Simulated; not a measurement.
# BaN4, PBE: a self-consistent calculation at fixed positions

Program: an electronic-structure code (development build), plane waves with its own PAW datasets. The cell is a crystal's, with a point defect. It was generated, and needn't be a real material.

## Input

Lengths are in Å, energies in eV and positions fractional. Keys for the starting density, mixing and convergence are left out.

```yaml
crystal:
  lattice:
    - [3.471338, 2.137958, -0.000235]
    - [3.44783, -2.099598, 0.000332]
    - [1.790937, 0.010833, -6.822005]
  atoms:
    - { symbol: Ba, position: [0.804033, 0.19638, 0.252852] }
    - { symbol: "N", position: [0.440573, 0.150473, 0.967136] }
    - { symbol: "N", position: [0.844609, 0.568563, 0.533221] }
    - { symbol: "N", position: [0.554704, 0.846416, 0.037149] }
    - { symbol: "N", position: [0.144574, 0.463583, 0.472106] }
kpoints:
  mp_grid: { grid: [5, 5, 3], shift: [0.5, 0.5, 0.5] }
magnetization:
  spin_polarized: false
scf:
  occupations: { method: fermi_dirac }
  lower_state_search: "off"
hamiltonian:
  pseudopotentials: { kind: paw }
  xc: pbe
basis:
  ecutwfc: 420
```

## Result

- Free energy: -7486.0289 eV per cell, -1497.2058 eV per atom (its zero depends on the PAW datasets)
- Energy extrapolated to zero smearing: -7485.9948 eV per cell
- Valence electrons: 30
- k-points at the start of the run: 38
- Spin: not polarised

Electrons near each atom are the smooth valence density's integral over a sphere (radii in Å: Ba 1.40, N 1.02). The spheres may overlap, only waves up to 11 Å⁻¹ are summed, and the values aren't ionic charges.

| Atom | Electrons |
|---|---|
| Ba 1 | 7.50 |
| N 2 | 5.52 |
| N 3 | 5.59 |
| N 4 | 5.57 |
| N 5 | 5.63 |

Long-wave Fourier components of the smooth valence density, as its integral over the cell times exp(-iG·r), in electrons:

| h k l | d, Å | Re | Im |
|---|---|---|---|
| 0 0 1 | 6.822 | -0.18 | -7.75 |
| 1 0 0 | 3.597 | -1.31 | 4.34 |
| 0 1 0 | 3.563 | -1.43 | -3.48 |
| 0 0 2 | 3.411 | 8.82 | -0.23 |
| 1 0 1 | 3.378 | -7.13 | -1.59 |
| 1 1 1 | 3.360 | -0.24 | -4.77 |
| 0 1 1 | 3.349 | 7.34 | -2.06 |
| 1 1 0 | 3.346 | -7.45 | 0.23 |
| 1 0 -1 | 3.017 | -12.4 | 0.79 |
| 0 1 -1 | 2.997 | 12.0 | 0.71 |
| 1 1 2 | 2.765 | -15.0 | 0.73 |
| 1 1 -1 | 2.741 | 0.01 | 2.52 |
| 1 0 2 | 2.664 | -0.06 | -2.40 |
| 0 1 2 | 2.649 | -0.07 | 2.99 |

This state isn't known to be the ground state.
